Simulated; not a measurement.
# Pd2LaAl3, PBE: a self-consistent calculation at fixed positions

Program: an electronic-structure code (development build), plane waves with its own PAW datasets. The cell is strained, with displaced atoms. It was generated, and needn't be a real material.

## Input

Lengths are in Å, energies in eV and positions fractional. Keys for the starting density, mixing and convergence are left out.

```yaml
crystal:
  lattice:
    - [5.256273, 0.038846, 0.005271]
    - [-2.594495, 4.703196, -0.025027]
    - [0.004045, -0.019841, 4.175496]
  atoms:
    - { symbol: Pd, position: [0.333277, 0.664745, 0.989265] }
    - { symbol: Pd, position: [0.67543, 0.340423, 0.992443] }
    - { symbol: La, position: [0.997829, 0.99762, 0.006313] }
    - { symbol: Al, position: [0.499923, 0.994973, 0.5041] }
    - { symbol: Al, position: [0.493459, 0.49506, 0.496956] }
    - { symbol: Al, position: [0.001633, 0.495265, 0.501385] }
kpoints:
  mp_grid: { grid: [4, 4, 4], shift: [0.5, 0.5, 0.0] }
magnetization:
  spin_polarized: false
scf:
  occupations: { method: fermi_dirac }
  lower_state_search: "off"
hamiltonian:
  pseudopotentials: { kind: paw }
  xc: pbe
basis:
  ecutwfc: 420
```

## Result

- Free energy: -21812.9984 eV per cell, -3635.4997 eV per atom (its zero depends on the PAW datasets)
- Energy extrapolated to zero smearing: -21812.9530 eV per cell
- Valence electrons: 56
- k-points at the start of the run: 32
- Spin: not polarised

Electrons near each atom are the smooth valence density's integral over a sphere (radii in Å: Pd 1.40, La 1.40, Al 1.40). The spheres may overlap, only waves up to 11 Å⁻¹ are summed, and the values aren't ionic charges.

| Atom | Electrons |
|---|---|
| Pd 1 | 17.58 |
| Pd 2 | 17.56 |
| La 3 | 8.30 |
| Al 4 | 2.36 |
| Al 5 | 2.44 |
| Al 6 | 2.43 |

Long-wave Fourier components of the smooth valence density, as the integral over the cell of the density times exp(-iG·r), in electrons:

| h k l | d, Å | Re | Im |
|---|---|---|---|
| 0 1 0 | 4.722 | -10.3 | 0.31 |
| 1 0 0 | 4.621 | -8.75 | 0.40 |
| 1 -1 0 | 4.564 | -9.43 | 0.29 |
| 0 0 1 | 4.175 | 30.8 | 1.42 |
| 0 1 -1 | 3.143 | -7.46 | 1.16 |
| 0 1 1 | 3.113 | -7.90 | -0.59 |
| 1 0 -1 | 3.103 | -6.73 | 1.26 |
| 1 0 1 | 3.094 | -6.34 | -0.41 |
| 1 -1 1 | 3.091 | -7.33 | -0.83 |
| 1 -1 -1 | 3.071 | -6.90 | 0.94 |
| 1 1 0 | 2.718 | 24.3 | -0.84 |
| 1 -2 0 | 2.683 | 24.0 | 0.06 |
| 2 -1 0 | 2.628 | 23.5 | -0.77 |
| 0 2 0 | 2.361 | -5.80 | 0.35 |

This state isn't known to be the ground state.
